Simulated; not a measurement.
# Cd, a composed functional: a self-consistent calculation at fixed positions

Program: an electronic-structure code (development build), plane waves with its own PAW datasets. The cell is a known structure type with other elements put in, at an estimated volume. It was generated, and needn't be a real material.

## Input

Lengths are in Å, energies in eV and positions fractional. Keys for the starting density, mixing and convergence are left out.

```yaml
crystal:
  lattice:
    - [0.0, 2.169927, 2.169927]
    - [2.169927, 0.0, 2.169927]
    - [2.169927, 2.169927, 0.0]
  atoms:
    - { symbol: Cd, position: [0.0, 0.0, 0.0] }
kpoints:
  mp_grid: { grid: [4, 4, 4], shift: [0, 0, 0] }
magnetization:
  spin_polarized: false
scf:
  occupations: { method: fermi_dirac }
hamiltonian:
  pseudopotentials: { kind: paw }
  xc:
    exchange: pbe
    correlation: pbe
    exx: { coeff: 0.311, omega: 0.12 }
basis:
  ecutwfc: 420
```

## Result

The hybrid ran on the mesh above. Its free energy and density were then corrected to a 7×7×7 mesh, by adding the change that a PBE run showed between the two meshes.

- Free energy: -8259.0870 eV per cell, -8259.0870 eV per atom (its zero depends on the PAW datasets)
- Valence electrons: 20
- k-points at the start of the run: 8
- Spin: not polarised

Electrons near each atom are the smooth valence density's integral over a sphere (radii in Å: Cd 1.40). The spheres may overlap, only waves up to 11 Å⁻¹ are summed, and the values aren't ionic charges.

| Atom | Electrons |
|---|---|
| Cd 1 | 18.77 |

Long-wave Fourier components of the smooth valence density, as its integral over the cell times exp(-iG·r), in electrons:

| h k l | d, Å | Re | Im |
|---|---|---|---|
| 0 0 1 | 2.506 | 11.7 | 0.00 |
| 0 1 0 | 2.506 | 11.7 | 0.00 |
| 1 0 0 | 2.506 | 11.7 | 0.00 |
| 1 1 1 | 2.506 | 11.7 | 0.00 |
| 0 1 1 | 2.170 | 10.2 | 0.00 |
| 1 0 1 | 2.170 | 10.2 | 0.00 |
| 1 1 0 | 2.170 | 10.2 | 0.00 |
| 0 1 -1 | 1.534 | 6.16 | 0.00 |
| 1 0 -1 | 1.534 | 6.16 | 0.00 |
| 1 1 2 | 1.534 | 6.16 | 0.00 |
| 1 2 1 | 1.534 | 6.16 | 0.00 |
| 1 -1 0 | 1.534 | 6.16 | 0.00 |
| 2 1 1 | 1.534 | 6.16 | 0.00 |
| 0 1 2 | 1.308 | 4.30 | 0.00 |

This state isn't known to be the ground state.
